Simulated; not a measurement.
# IrSb, LDA: a self-consistent calculation at fixed positions

Program: an electronic-structure code (development build), plane waves with its own PAW datasets. The cell is a known structure type with other elements put in, then strained and with its atoms displaced. It was generated, and needn't be a real material.

## Input

Lengths are in Å, energies in eV and positions fractional. Keys for the starting density, mixing and convergence are left out.

```yaml
crystal:
  lattice:
    - [0.033208, 2.834997, 2.845771]
    - [2.871047, 0.002478, 2.876501]
    - [2.847762, 2.842442, 0.025763]
  atoms:
    - { symbol: Ir, position: [0.032286, 0.988003, 0.96714] }
    - { symbol: Sb, position: [0.494088, 0.506044, 0.501827] }
kpoints:
  mp_grid: { grid: [6, 5, 6], shift: [0.5, 0.0, 0.5] }
magnetization:
  spin_polarized: false
scf:
  occupations: { method: fermi_dirac, width: 0.0346 }
  lower_state_search: "off"
hamiltonian:
  pseudopotentials: { kind: paw }
  xc: lda
basis:
  ecutwfc: 420
```

## Result

- Free energy: -17998.1860 eV per cell, -8999.0930 eV per atom (its zero depends on the PAW datasets)
- Energy extrapolated to zero smearing: -17998.1831 eV per cell
- Valence electrons: 32
- k-points at the start of the run: 90
- Spin: not polarised

Electrons near each atom are the smooth valence density's integral over a sphere (radii in Å: Ir 1.40, Sb 1.40). The spheres may overlap, only waves up to 11 Å⁻¹ are summed, and the values aren't ionic charges.

| Atom | Electrons |
|---|---|
| Ir 1 | 15.82 |
| Sb 2 | 13.05 |

Long-wave Fourier components of the smooth valence density, as the integral over the cell of the density times exp(-iG·r), in electrons:

| h k l | d, Å | Re | Im |
|---|---|---|---|
| 1 1 1 | 3.306 | 1.35 | 0.99 |
| 0 1 0 | 3.302 | 1.36 | 1.20 |
| 0 0 1 | 3.267 | 1.12 | 2.36 |
| 1 0 0 | 3.255 | 1.12 | -2.56 |
| 1 1 0 | 2.848 | 17.7 | -1.21 |
| 0 1 1 | 2.842 | 17.4 | 2.23 |
| 1 0 1 | 2.837 | 17.7 | 0.25 |
| 1 2 1 | 2.032 | 11.8 | 0.61 |
| 0 1 -1 | 2.012 | 11.6 | -0.91 |
| 1 1 2 | 2.012 | 11.4 | 1.50 |
| 2 1 1 | 2.008 | 11.6 | -0.57 |
| 1 -1 0 | 2.005 | 11.4 | -1.15 |
| 1 0 -1 | 1.992 | 11.0 | -1.99 |
| 1 2 0 | 1.726 | -0.66 | 0.02 |

This state isn't known to be the ground state.
